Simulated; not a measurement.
# Tl, RPBE: a self-consistent calculation at fixed positions

Program: an electronic-structure code (development build), plane waves with its own PAW datasets. The cell is a known structure type with other elements put in, then strained and with its atoms displaced. It was generated, and needn't be a real material.

## Input

Lengths are in Å, energies in eV and positions fractional. Keys for the starting density, mixing and convergence are left out.

```yaml
crystal:
  lattice:
    - [-2.707535, 2.709739, 2.690861]
    - [2.690339, -2.643099, 2.607025]
    - [2.692342, 2.627906, -2.624221]
  atoms:
    - { symbol: Tl, position: [0.000501, 0.997286, 0.96477] }
kpoints:
  mp_grid: { grid: [5, 5, 5], shift: [0.5, 0.0, 0.5] }
magnetization:
  spin_polarized: false
scf:
  occupations: { method: fermi_dirac }
  lower_state_search: "off"
hamiltonian:
  pseudopotentials: { kind: paw }
  xc: rpbe
basis:
  ecutwfc: 420
```

## Result

- Free energy: -11458.5293 eV per cell, -11458.5293 eV per atom (its zero depends on the PAW datasets)
- Energy extrapolated to zero smearing: -11458.4995 eV per cell
- Valence electrons: 13
- k-points at the start of the run: 63
- Spin: not polarised

Electrons near each atom are the smooth valence density's integral over a sphere (radii in Å: Tl 1.40). The spheres may overlap, only waves up to 11 Å⁻¹ are summed, and the values aren't ionic charges.

| Atom | Electrons |
|---|---|
| Tl 1 | 11.11 |

Long-wave Fourier components of the smooth valence density, as its integral over the cell times exp(-iG·r), in electrons:

| h k l | d, Å | Re | Im |
|---|---|---|---|
| 1 0 0 | 3.807 | 8.50 | -0.03 |
| 1 -1 0 | 3.800 | 8.48 | -0.17 |
| 1 0 -1 | 3.787 | 8.26 | -1.89 |
| 0 0 1 | 3.779 | 8.25 | 1.85 |
| 0 1 0 | 3.763 | 8.41 | 0.14 |
| 0 1 -1 | 3.713 | 8.16 | -1.69 |
| 1 -1 -1 | 2.691 | 5.95 | -1.47 |
| 1 -1 1 | 2.668 | 5.94 | 1.21 |
| 1 1 -1 | 2.648 | 5.88 | -1.24 |
| 2 -1 -1 | 2.207 | 4.47 | -1.12 |
| 2 -1 0 | 2.204 | 4.60 | -0.11 |
| 2 0 -1 | 2.196 | 4.45 | -1.03 |
| 1 0 1 | 2.191 | 4.45 | 0.99 |
| 0 1 1 | 2.189 | 4.42 | 1.07 |

This state isn't known to be the ground state.
